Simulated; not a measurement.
# Si4As4Ta4, a composed functional: a self-consistent calculation at fixed positions

Program: an electronic-structure code (development build), plane waves with its own PAW datasets. The cell is strained, with displaced atoms. It was generated, and needn't be a real material.

## Input

Lengths are in Å, energies in eV and positions fractional. Keys for the starting density, mixing and convergence are left out.

```yaml
crystal:
  lattice:
    - [6.956762, 0.006684, 0.056603]
    - [0.003342, 3.51934, 0.022778]
    - [3.541932, 0.05449, 7.913316]
  atoms:
    - { symbol: Si, position: [0.992132, 0.003287, 0.001196] }
    - { symbol: Si, position: [0.50789, 0.001952, 0.991158] }
    - { symbol: Si, position: [0.256454, 0.50361, 0.003497] }
    - { symbol: Si, position: [0.741031, 0.500939, 0.000827] }
    - { symbol: As, position: [0.447625, 0.987399, 0.617211] }
    - { symbol: As, position: [0.947588, 0.997234, 0.614732] }
    - { symbol: As, position: [0.308152, 0.507882, 0.392814] }
    - { symbol: As, position: [0.804456, 0.510941, 0.39168] }
    - { symbol: Ta, position: [0.112921, 0.003361, 0.258886] }
    - { symbol: Ta, position: [0.623568, 0.009015, 0.256133] }
    - { symbol: Ta, position: [0.119923, 0.491514, 0.749174] }
    - { symbol: Ta, position: [0.63519, 0.50533, 0.745611] }
kpoints:
  mp_grid: { grid: [3, 5, 3], shift: [0.5, 0.0, 0.0] }
magnetization:
  spin_polarized: false
scf:
  occupations: { method: fermi_dirac }
  lower_state_search: "off"
hamiltonian:
  pseudopotentials: { kind: paw }
  xc: { exchange: { pbe: 0.44, b88: 0.56 }, correlation: pbe }
basis:
  ecutwfc: 420
```

## Result

- Free energy: -61813.9145 eV per cell, -5151.1595 eV per atom (its zero depends on the PAW datasets)
- Energy extrapolated to zero smearing: -61813.8604 eV per cell
- Valence electrons: 128
- k-points at the start of the run: 23
- Spin: not polarised

Electrons near each atom are the smooth valence density's integral over a sphere (radii in Å: Si 1.40, As 1.40, Ta 1.40). The spheres may overlap, only waves up to 11 Å⁻¹ are summed, and the values aren't ionic charges.

| Atom | Electrons |
|---|---|
| Si 1 | 3.80 |
| Si 2 | 3.88 |
| Si 3 | 3.76 |
| Si 4 | 3.91 |
| As 5 | 14.27 |
| As 6 | 14.35 |
| As 7 | 14.27 |
| As 8 | 14.34 |
| Ta 9 | 11.30 |
| Ta 10 | 11.34 |
| Ta 11 | 11.35 |
| Ta 12 | 11.42 |

Long-wave Fourier components of the smooth valence density, as its integral over the cell times exp(-iG·r), in electrons:

| h k l | d, Å | Re | Im |
|---|---|---|---|
| 0 0 1 | 7.884 | -30.8 | 1.19 |
| 1 0 1 | 6.403 | -0.23 | 0.24 |
| 1 0 0 | 6.327 | 0.67 | 1.69 |
| 1 0 2 | 4.226 | -0.71 | -0.81 |
| 1 0 -1 | 4.161 | -0.06 | -0.01 |
| 0 0 2 | 3.942 | -18.7 | 0.75 |
| 0 1 0 | 3.519 | -0.02 | 1.60 |
| 2 0 1 | 3.478 | 0.05 | 0.13 |
| 0 1 1 | 3.229 | -0.06 | -2.99 |
| 2 0 2 | 3.201 | -1.98 | 0.78 |
| 0 1 -1 | 3.198 | 0.56 | -0.60 |
| 2 0 0 | 3.163 | 1.41 | -1.55 |
| 1 1 1 | 3.093 | 1.42 | -0.77 |
| 1 -1 0 | 3.080 | 0.43 | 0.73 |

This state isn't known to be the ground state.
